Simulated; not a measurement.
# NbN, PBE +U with spin-orbit coupling: a self-consistent calculation at fixed positions

Program: an electronic-structure code (development build), plane waves with its own PAW datasets. The cell is a known structure type with other elements put in, at an estimated volume. It was generated, and needn't be a real material.

## Input

Lengths are in Å, energies in eV and positions fractional. Keys for the starting density, mixing and convergence are left out.

```yaml
crystal:
  lattice:
    - [0.0, 2.1886926, 2.1886926]
    - [2.1886926, 0.0, 2.1886926]
    - [2.1886926, 2.1886926, 0.0]
  atoms:
    - { symbol: Nb, position: [0.0, 0.0, 0.0] }
    - { symbol: "N", position: [0.5, 0.5, 0.5] }
kpoints:
  mp_grid: { grid: [7, 7, 7], shift: [0.0, 0.0, 0.0] }
magnetization:
  noncollinear: true
  spin_orbit: true
scf:
  occupations: { method: fermi_dirac }
hamiltonian:
  pseudopotentials: { kind: paw_fr }
  xc: pbe
  hubbard:
    projectors: all-electron-ortho-atomic
    sites: [{ species: Nb, l: d, u_eff: 2.47 }]
basis:
  ecutwfc: 420
```

## Result

- Free energy: -4936.3181 eV per cell, -2468.1591 eV per atom (its zero depends on the PAW datasets)
- Energy extrapolated to zero smearing: -4936.3044 eV per cell
- Valence electrons: 18
- k-points at the start of the run: 20
- Spin: spinor wavefunctions, with every site's spin moment under 0.01 μB

Electrons near each atom are the smooth valence density's integral over a sphere (radii in Å: Nb 1.40, N 1.02). The spheres may overlap, only waves up to 11 Å⁻¹ are summed, and the values aren't ionic charges.

| Atom | Electrons |
|---|---|
| Nb 1 | 11.79 |
| N 2 | 5.13 |

Eigenvalues of the Hubbard occupation matrices (spin and orbital together):

- Nb 1 4d: 0.31 0.31 0.31 0.31 0.42 0.42 0.46 0.46 0.46 0.46

Long-wave Fourier components of the smooth valence density, as its integral over the cell times exp(-iG·r), in electrons:

| h k l | d, Å | Re | Im |
|---|---|---|---|
| 0 0 1 | 2.527 | 2.55 | 0.00 |
| 0 1 0 | 2.527 | 2.55 | 0.00 |
| 1 0 0 | 2.527 | 2.55 | 0.00 |
| 1 1 1 | 2.527 | 2.55 | 0.00 |
| 0 1 1 | 2.189 | 6.78 | 0.00 |
| 1 0 1 | 2.189 | 6.78 | 0.00 |
| 1 1 0 | 2.189 | 6.78 | 0.00 |
| 1 2 1 | 1.548 | 3.14 | 0.00 |
| 2 1 1 | 1.548 | 3.14 | 0.00 |
| 0 1 -1 | 1.548 | 3.14 | 0.00 |
| 1 0 -1 | 1.548 | 3.14 | 0.00 |
| 1 1 2 | 1.548 | 3.14 | 0.00 |
| 1 -1 0 | 1.548 | 3.14 | 0.00 |
| 0 1 2 | 1.320 | 0.41 | 0.00 |

This state isn't known to be the ground state.
